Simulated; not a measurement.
# Na2W2O6, r2SCAN: a self-consistent calculation at fixed positions

Program: an electronic-structure code (development build), plane waves with its own PAW datasets. The cell is strained, with displaced atoms. It was generated, and needn't be a real material.

## Input

Lengths are in Å, energies in eV and positions fractional. Keys for the starting density, mixing and convergence are left out.

```yaml
crystal:
  lattice:
    - [7.527104, -0.041036, -0.037063]
    - [-0.020518, 3.760798, -0.029441]
    - [-0.018531, -0.029441, 3.883003]
  atoms:
    - { symbol: Na, position: [0.005884, 0.994614, 0.019436] }
    - { symbol: Na, position: [0.500145, 0.034181, 0.019648] }
    - { symbol: W, position: [0.256915, 0.511946, 0.493241] }
    - { symbol: W, position: [0.738902, 0.511679, 0.523287] }
    - { symbol: O, position: [0.256344, 0.49675, 0.016451] }
    - { symbol: O, position: [0.753116, 0.500861, 0.988514] }
    - { symbol: O, position: [0.992468, 0.473521, 0.488953] }
    - { symbol: O, position: [0.4955, 0.475469, 0.473026] }
    - { symbol: O, position: [0.251499, 0.01632, 0.487447] }
    - { symbol: O, position: [0.743015, 0.007617, 0.495438] }
kpoints:
  mp_grid: { grid: [3, 5, 5], shift: [0.5, 0.0, 0.5] }
magnetization:
  spin_polarized: false
scf:
  occupations: { method: fermi_dirac }
  lower_state_search: "off"
hamiltonian:
  pseudopotentials: { kind: paw }
  xc: r2scan
basis:
  ecutwfc: 500
```

## Result

- Free energy: -27189.2991 eV per cell, -2718.9299 eV per atom (its zero depends on the PAW datasets)
- Energy extrapolated to zero smearing: -27189.2497 eV per cell
- Valence electrons: 82
- k-points at the start of the run: 38
- Spin: not polarised

Electrons near each atom are the smooth valence density's integral over a sphere (radii in Å: Na 1.40, W 1.40, O 0.95). The spheres may overlap, only waves up to 11 Å⁻¹ are summed, and the values aren't ionic charges.

| Atom | Electrons |
|---|---|
| Na 1 | 8.27 |
| Na 2 | 8.32 |
| W 3 | 13.86 |
| W 4 | 13.90 |
| O 5 | 5.87 |
| O 6 | 5.88 |
| O 7 | 5.85 |
| O 8 | 6.01 |
| O 9 | 5.93 |
| O 10 | 5.93 |

Long-wave Fourier components of the smooth valence density, as its integral over the cell times exp(-iG·r), in electrons:

| h k l | d, Å | Re | Im |
|---|---|---|---|
| 1 0 0 | 7.527 | -1.76 | -0.23 |
| 0 0 1 | 3.882 | -13.7 | -2.79 |
| 2 0 0 | 3.763 | -13.3 | 0.01 |
| 0 1 0 | 3.760 | -13.4 | -2.45 |
| 1 0 -1 | 3.464 | 3.73 | -0.71 |
| 1 0 1 | 3.437 | -1.70 | 0.21 |
| 1 -1 0 | 3.379 | 1.24 | -1.92 |
| 1 1 0 | 3.349 | 0.54 | 1.31 |
| 0 1 -1 | 2.722 | 17.0 | 1.37 |
| 2 0 -1 | 2.716 | 16.7 | 2.66 |
| 2 0 1 | 2.689 | 16.9 | -2.65 |
| 0 1 1 | 2.680 | 16.0 | -1.74 |
| 2 -1 0 | 2.675 | 16.5 | 1.16 |
| 2 1 0 | 2.645 | 16.6 | -4.25 |

This state isn't known to be the ground state.
